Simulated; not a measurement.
# Rh3LaB, PBE: a self-consistent calculation at fixed positions

Program: an electronic-structure code (development build), plane waves with its own PAW datasets. The cell matches entry 1511210 of the Crystallography Open Database, at 1.002 times its volume per atom.

## Input

Lengths are in Å, energies in eV and positions fractional. Keys for the starting density, mixing and convergence are left out.

```yaml
crystal:
  lattice:
    - [4.259309, 0.0, 0.0]
    - [0.0, 4.259309, 0.0]
    - [0.0, 0.0, 4.259309]
  atoms:
    - { symbol: Rh, position: [0.0, 0.5, 0.5] }
    - { symbol: Rh, position: [0.5, 0.0, 0.5] }
    - { symbol: Rh, position: [0.5, 0.5, 0.0] }
    - { symbol: La, position: [0.0, 0.0, 0.0] }
    - { symbol: B, position: [0.5, 0.5, 0.5] }
kpoints:
  mp_grid: { grid: [4, 4, 4], shift: [0.5, 0.5, 0.5] }
magnetization:
  spin_polarized: false
scf:
  occupations: { method: fermi_dirac }
  lower_state_search: "off"
hamiltonian:
  pseudopotentials: { kind: paw }
  xc: pbe
basis:
  ecutwfc: 420
```

## Result

- Free energy: -25618.1690 eV per cell, -5123.6338 eV per atom (its zero depends on the PAW datasets)
- Energy extrapolated to zero smearing: -25618.1219 eV per cell
- Valence electrons: 65
- k-points at the start of the run: 4
- Spin: not polarised

Electrons near each atom are the smooth valence density's integral over a sphere (radii in Å: Rh 1.40, La 1.40, B 1.15). The spheres may overlap, only waves up to 11 Å⁻¹ are summed, and the values aren't ionic charges.

| Atom | Electrons |
|---|---|
| Rh 1 | 16.42 |
| Rh 2 | 16.42 |
| Rh 3 | 16.42 |
| La 4 | 8.39 |
| B 5 | 3.27 |

Long-wave Fourier components of the smooth valence density, as its integral over the cell times exp(-iG·r), in electrons:

| h k l | d, Å | Re | Im |
|---|---|---|---|
| 0 0 1 | 4.259 | -8.93 | 0.00 |
| 0 1 0 | 4.259 | -8.93 | 0.00 |
| 1 0 0 | 4.259 | -8.93 | 0.00 |
| 0 1 1 | 3.012 | -5.38 | 0.00 |
| 0 1 -1 | 3.012 | -5.38 | 0.00 |
| 1 0 1 | 3.012 | -5.38 | 0.00 |
| 1 0 -1 | 3.012 | -5.38 | 0.00 |
| 1 1 0 | 3.012 | -5.38 | 0.00 |
| 1 -1 0 | 3.012 | -5.38 | 0.00 |
| 1 1 1 | 2.459 | 28.1 | 0.00 |
| 1 1 -1 | 2.459 | 28.1 | 0.00 |
| 1 -1 1 | 2.459 | 28.1 | 0.00 |
| 1 -1 -1 | 2.459 | 28.1 | 0.00 |
| 0 0 2 | 2.130 | 24.3 | 0.00 |

This state isn't known to be the ground state.
